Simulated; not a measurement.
# Ge2Pd2Sr, PBE: a self-consistent calculation at fixed positions

Program: an electronic-structure code (development build), plane waves with its own PAW datasets. The cell is a known structure type with other elements put in, at an estimated volume. It was generated, and needn't be a real material.

## Input

Lengths are in Å, energies in eV and positions fractional. Keys for the starting density, mixing and convergence are left out.

```yaml
crystal:
  lattice:
    - [0.0, 4.253431, 0.0]
    - [4.253431, 0.0, 0.0]
    - [2.126716, 2.126716, -5.185363]
  atoms:
    - { symbol: Ge, position: [0.386, 0.386, 0.228] }
    - { symbol: Ge, position: [0.614, 0.614, 0.772] }
    - { symbol: Pd, position: [0.75, 0.25, 0.5] }
    - { symbol: Pd, position: [0.25, 0.75, 0.5] }
    - { symbol: Sr, position: [0.0, 0.0, 0.0] }
kpoints:
  mp_grid: { grid: [5, 5, 4], shift: [0.0, 0.0, 0.5] }
magnetization:
  spin_polarized: false
scf:
  occupations: { method: fermi_dirac, width: 0.0272 }
  lower_state_search: "off"
hamiltonian:
  pseudopotentials: { kind: paw }
  xc: pbe
basis:
  ecutwfc: 420
```

## Result

- Free energy: -26083.0728 eV per cell, -5216.6146 eV per atom (its zero depends on the PAW datasets)
- Energy extrapolated to zero smearing: -26083.0680 eV per cell
- Valence electrons: 74
- k-points at the start of the run: 30
- Spin: not polarised

Electrons near each atom are the smooth valence density's integral over a sphere (radii in Å: Ge 1.40, Pd 1.40, Sr 1.40). The spheres may overlap, only waves up to 11 Å⁻¹ are summed, and the values aren't ionic charges.

| Atom | Electrons |
|---|---|
| Ge 1 | 13.24 |
| Ge 2 | 13.24 |
| Pd 3 | 17.44 |
| Pd 4 | 17.44 |
| Sr 5 | 8.12 |

Long-wave Fourier components of the smooth valence density, as its integral over the cell times exp(-iG·r), in electrons:

| h k l | d, Å | Re | Im |
|---|---|---|---|
| 0 0 1 | 5.185 | -20.1 | 0.00 |
| 0 1 0 | 3.935 | -10.6 | 0.00 |
| 0 1 1 | 3.935 | -10.6 | 0.00 |
| 1 0 0 | 3.935 | -10.6 | 0.00 |
| 1 0 1 | 3.935 | -10.6 | 0.00 |
| 1 1 1 | 3.008 | 0.62 | 0.00 |
| 1 -1 0 | 3.008 | 0.61 | 0.00 |
| 0 1 2 | 2.683 | 13.8 | 0.00 |
| 0 1 -1 | 2.683 | 13.8 | 0.00 |
| 1 0 2 | 2.683 | 13.8 | 0.00 |
| 1 0 -1 | 2.683 | 13.8 | 0.00 |
| 1 1 0 | 2.602 | 26.8 | 0.00 |
| 1 1 2 | 2.602 | 26.8 | 0.00 |
| 1 -1 1 | 2.602 | 26.7 | 0.00 |

This state isn't known to be the ground state.
